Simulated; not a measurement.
# F4Pd2, PBE: a self-consistent calculation at fixed positions

Program: an electronic-structure code (development build), plane waves with its own PAW datasets. The cell is a known structure type with other elements put in, at an estimated volume. It was generated, and needn't be a real material.

## Input

Lengths are in Å, energies in eV and positions fractional. Keys for the starting density, mixing and convergence are left out.

```yaml
crystal:
  lattice:
    - [4.771565, 0.0, 0.0]
    - [0.0, 4.771565, 0.0]
    - [0.0, 0.0, 3.164419]
  atoms:
    - { symbol: F, position: [0.30369, 0.30369, 0.0] }
    - { symbol: F, position: [0.19631, 0.80369, 0.5] }
    - { symbol: F, position: [0.69631, 0.69631, 0.0] }
    - { symbol: F, position: [0.80369, 0.19631, 0.5] }
    - { symbol: Pd, position: [0.0, 0.0, 0.0] }
    - { symbol: Pd, position: [0.5, 0.5, 0.5] }
kpoints:
  mp_grid: { grid: [4, 4, 6], shift: [0.5, 0.5, 0.5] }
magnetization:
  spin_polarized: false
scf:
  occupations: { method: fermi_dirac }
  lower_state_search: "off"
hamiltonian:
  pseudopotentials: { kind: paw }
  xc: pbe
basis:
  ecutwfc: 420
```

## Result

- Free energy: -17173.5075 eV per cell, -2862.2512 eV per atom (its zero depends on the PAW datasets)
- Energy extrapolated to zero smearing: -17173.4429 eV per cell
- Valence electrons: 64
- k-points at the start of the run: 9
- Spin: not polarised

Electrons near each atom are the smooth valence density's integral over a sphere (radii in Å: F 0.96, Pd 1.40). The spheres may overlap, only waves up to 11 Å⁻¹ are summed, and the values aren't ionic charges.

| Atom | Electrons |
|---|---|
| F 1 | 6.73 |
| F 2 | 6.73 |
| F 3 | 6.73 |
| F 4 | 6.73 |
| Pd 5 | 17.48 |
| Pd 6 | 17.48 |

Long-wave Fourier components of the smooth valence density, as its integral over the cell times exp(-iG·r), in electrons:

| h k l | d, Å | Re | Im |
|---|---|---|---|
| 1 1 0 | 3.374 | 27.5 | 0.00 |
| 1 -1 0 | 3.374 | 27.5 | 0.00 |
| 0 1 1 | 2.637 | 14.2 | 0.00 |
| 0 1 -1 | 2.637 | 14.2 | 0.00 |
| 1 0 1 | 2.637 | 14.2 | 0.00 |
| 1 0 -1 | 2.637 | 14.2 | 0.00 |
| 0 2 0 | 2.386 | 4.22 | 0.00 |
| 2 0 0 | 2.386 | 4.22 | 0.00 |
| 1 1 1 | 2.308 | -16.2 | 0.00 |
| 1 1 -1 | 2.308 | -16.2 | 0.00 |
| 1 -1 1 | 2.308 | 16.2 | 0.00 |
| 1 -1 -1 | 2.308 | 16.2 | 0.00 |
| 1 2 0 | 2.134 | 10.0 | 0.00 |
| 1 -2 0 | 2.134 | -10.0 | 0.00 |

This state isn't known to be the ground state.
